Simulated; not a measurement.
# I2S2H2, PBE: a self-consistent calculation at fixed positions

Program: an electronic-structure code (development build), plane waves with its own PAW datasets. The cell is a known structure type with other elements put in, then strained and with its atoms displaced. It was generated, and needn't be a real material.

## Input

Lengths are in Å, energies in eV and positions fractional. Keys for the starting density, mixing and convergence are left out.

```yaml
crystal:
  lattice:
    - [4.070942, -0.051831, 0.088901]
    - [-2.080358, 3.842669, -0.142517]
    - [0.243299, -2.816285, 10.260696]
  atoms:
    - { symbol: I, position: [0.086228, 0.282979, 0.3631] }
    - { symbol: I, position: [0.982987, 0.838846, 0.661726] }
    - { symbol: S, position: [0.242156, 0.59388, 0.869631] }
    - { symbol: S, position: [0.661654, 0.370196, 0.065733] }
    - { symbol: H, position: [0.425648, 0.857177, 0.169171] }
    - { symbol: H, position: [0.575664, 0.264618, 0.852322] }
kpoints:
  mp_grid: { grid: [5, 5, 2], shift: [0.0, 0.5, 0.5] }
magnetization:
  spin_polarized: false
scf:
  occupations: { method: fermi_dirac }
  lower_state_search: "off"
hamiltonian:
  pseudopotentials: { kind: paw }
  xc: pbe
basis:
  ecutwfc: 420
```

## Result

- Free energy: -16854.5927 eV per cell, -2809.0988 eV per atom (its zero depends on the PAW datasets)
- Energy extrapolated to zero smearing: -16854.4869 eV per cell
- Valence electrons: 48
- k-points at the start of the run: 25
- Spin: not polarised

Electrons near each atom are the smooth valence density's integral over a sphere (radii in Å: I 1.40, S 1.32, H 0.66). The spheres may overlap, only waves up to 11 Å⁻¹ are summed, and the values aren't ionic charges.

| Atom | Electrons |
|---|---|
| I 1 | 14.89 |
| I 2 | 14.86 |
| S 3 | 4.78 |
| S 4 | 4.76 |
| H 5 | 0.38 |
| H 6 | 0.40 |

Long-wave Fourier components of the smooth valence density, as its integral over the cell times exp(-iG·r), in electrons:

| h k l | d, Å | Re | Im |
|---|---|---|---|
| 0 0 1 | 10.178 | -9.07 | 3.18 |
| 0 0 2 | 5.089 | -6.12 | 2.58 |
| 0 1 -1 | 3.807 | 13.2 | -4.51 |
| 0 1 0 | 3.655 | -0.89 | -2.26 |
| 1 -1 1 | 3.575 | 4.83 | -1.22 |
| 1 -1 0 | 3.572 | 7.32 | 1.02 |
| 1 0 0 | 3.536 | 18.4 | -5.13 |
| 0 1 -2 | 3.483 | -20.8 | 4.68 |
| 1 0 -1 | 3.453 | -11.5 | 0.58 |
| 0 0 3 | 3.393 | 18.0 | -5.65 |
| 1 0 1 | 3.238 | -15.9 | 6.14 |
| 1 -1 2 | 3.204 | -24.3 | -3.01 |
| 1 -1 -1 | 3.198 | -20.5 | -5.57 |
| 0 1 1 | 3.161 | -21.1 | 6.17 |

This state isn't known to be the ground state.
